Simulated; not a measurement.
# La4H8, r2SCAN: a self-consistent calculation at fixed positions

Program: an electronic-structure code (development build), plane waves with its own PAW datasets. The cell is a known structure type with other elements put in, at an estimated volume, with no exact symmetry. It was generated, and needn't be a real material.

## Input

Lengths are in Å, energies in eV and positions fractional. Keys for the starting density, mixing and convergence are left out.

```yaml
crystal:
  lattice:
    - [6.33675443, 0.0261097, -0.02730779]
    - [0.01583137, 3.83828475, -0.0225915]
    - [-0.03135146, -0.04277482, 7.2460137]
  atoms:
    - { symbol: La, position: [0.294017, 0.172256, 0.901089] }
    - { symbol: La, position: [0.254308, 0.779713, 0.404844] }
    - { symbol: La, position: [0.794908, 0.257835, 0.614578] }
    - { symbol: La, position: [0.779755, 0.739122, 0.091147] }
    - { symbol: H, position: [0.620482, 0.234048, 0.904163] }
    - { symbol: H, position: [0.862908, 0.702272, 0.438895] }
    - { symbol: H, position: [0.123986, 0.244038, 0.573583] }
    - { symbol: H, position: [0.36095, 0.740411, 0.094091] }
    - { symbol: H, position: [0.080947, 0.258846, 0.127057] }
    - { symbol: H, position: [0.464521, 0.792896, 0.647234] }
    - { symbol: H, position: [0.551567, 0.294381, 0.293285] }
    - { symbol: H, position: [0.932506, 0.766311, 0.859973] }
kpoints:
  mp_grid: { grid: [3, 5, 3], shift: [0.0, 0.5, 0.5] }
magnetization:
  spin_polarized: false
scf:
  occupations: { method: fermi_dirac }
  lower_state_search: "off"
hamiltonian:
  pseudopotentials: { kind: paw }
  xc: r2scan
basis:
  ecutwfc: 500
```

## Result

- Free energy: -25191.4411 eV per cell, -2099.2868 eV per atom (its zero depends on the PAW datasets)
- Energy extrapolated to zero smearing: -25191.3315 eV per cell
- Valence electrons: 52
- k-points at the start of the run: 23
- Spin: not polarised

Electrons near each atom are the smooth valence density's integral over a sphere (radii in Å: La 1.40, H 0.66). The spheres may overlap, only waves up to 11 Å⁻¹ are summed, and the values aren't ionic charges.

| Atom | Electrons |
|---|---|
| La 1 | 8.27 |
| La 2 | 8.21 |
| La 3 | 8.23 |
| La 4 | 8.25 |
| H 5 | 0.71 |
| H 6 | 0.69 |
| H 7 | 0.71 |
| H 8 | 0.68 |
| H 9 | 0.65 |
| H 10 | 0.65 |
| H 11 | 0.60 |
| H 12 | 0.70 |

Long-wave Fourier components of the smooth valence density, as its integral over the cell times exp(-iG·r), in electrons:

| h k l | d, Å | Re | Im |
|---|---|---|---|
| 0 0 1 | 7.245 | 0.99 | 1.24 |
| 1 0 0 | 6.336 | 1.29 | -0.16 |
| 1 0 -1 | 4.790 | -1.01 | 1.13 |
| 1 0 1 | 4.750 | -3.22 | 0.66 |
| 0 1 0 | 3.838 | 2.92 | 0.48 |
| 0 0 2 | 3.623 | 7.25 | -0.58 |
| 0 1 -1 | 3.408 | -8.78 | -1.57 |
| 0 1 1 | 3.375 | 11.0 | 1.55 |
| 1 1 0 | 3.295 | -0.66 | -3.19 |
| 1 -1 0 | 3.271 | -1.11 | -4.15 |
| 2 0 0 | 3.168 | -13.6 | 6.22 |
| 1 0 -2 | 3.157 | -11.8 | 2.10 |
| 1 0 2 | 3.134 | 13.8 | -3.67 |
| 1 1 -1 | 3.016 | -12.2 | 2.23 |

This state isn't known to be the ground state.
